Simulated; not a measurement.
# Pd3Tl3Y3, r2SCAN with spin-orbit coupling: a self-consistent calculation at fixed positions

Program: an electronic-structure code (development build), plane waves with its own PAW datasets. The cell is strained, with displaced atoms. It was generated, and needn't be a real material.

## Input

Lengths are in Å, energies in eV and positions fractional. Keys for the starting density, mixing and convergence are left out.

```yaml
crystal:
  lattice:
    - [3.945927, 6.630125, -0.026076]
    - [-3.649026, 6.458709, -0.03519]
    - [0.004412, -0.017125, 3.647038]
  atoms:
    - { symbol: Pd, position: [0.002952, 0.991467, 0.505894] }
    - { symbol: Tl, position: [0.235009, 0.764543, 0.011342] }
    - { symbol: Tl, position: [0.773324, 0.983228, 0.001427] }
    - { symbol: Tl, position: [0.011503, 0.237512, 0.981078] }
    - { symbol: Pd, position: [0.334903, 0.323408, 0.001189] }
    - { symbol: Pd, position: [0.662433, 0.669495, 0.027294] }
    - { symbol: "Y", position: [0.585788, 0.41895, 0.518604] }
    - { symbol: "Y", position: [0.409743, 0.010897, 0.514719] }
    - { symbol: "Y", position: [0.004046, 0.571439, 0.499994] }
kpoints:
  mp_grid: { grid: [3, 3, 5], shift: [0.5, 0.0, 0.5] }
magnetization:
  noncollinear: true
  spin_orbit: true
scf:
  occupations: { method: fermi_dirac }
hamiltonian:
  pseudopotentials: { kind: paw_fr }
  xc: r2scan
basis:
  ecutwfc: 500
```

## Result

- Free energy: -66782.9037 eV per cell, -7420.3226 eV per atom (its zero depends on the PAW datasets)
- Energy extrapolated to zero smearing: -66782.8280 eV per cell
- Valence electrons: 126
- k-points at the start of the run: 23
- Spin: spinor wavefunctions, with every site's spin moment under 0.01 μB

Electrons near each atom are the smooth valence density's integral over a sphere (radii in Å: Pd 1.40, Tl 1.40, Y 1.40). The spheres may overlap, only waves up to 11 Å⁻¹ are summed, and the values aren't ionic charges.

| Atom | Electrons |
|---|---|
| Pd 1 | 17.86 |
| Tl 2 | 11.67 |
| Tl 3 | 11.64 |
| Tl 4 | 11.67 |
| Pd 5 | 17.49 |
| Pd 6 | 17.46 |
| Y 7 | 8.87 |
| Y 8 | 8.94 |
| Y 9 | 8.92 |

Long-wave Fourier components of the smooth valence density, as its integral over the cell times exp(-iG·r), in electrons:

| h k l | d, Å | Re | Im |
|---|---|---|---|
| 1 0 0 | 6.697 | 6.97 | -1.78 |
| 1 1 0 | 6.539 | 4.09 | -0.40 |
| 0 1 0 | 6.439 | 7.06 | 0.60 |
| 2 1 0 | 3.856 | 24.7 | -1.76 |
| 1 -1 0 | 3.795 | 27.8 | 1.55 |
| 1 2 0 | 3.708 | 24.3 | 7.97 |
| 0 0 1 | 3.647 | 19.1 | -0.23 |
| 2 0 0 | 3.348 | 4.52 | -1.12 |
| 2 2 0 | 3.270 | 5.52 | 0.57 |
| 0 2 0 | 3.219 | 2.87 | 2.06 |
| 1 0 -1 | 3.206 | -13.2 | -1.72 |
| 1 0 1 | 3.200 | -10.7 | 1.13 |
| 1 1 -1 | 3.198 | -12.3 | -1.55 |
| 0 1 -1 | 3.183 | -14.1 | -1.03 |

This state isn't known to be the ground state.
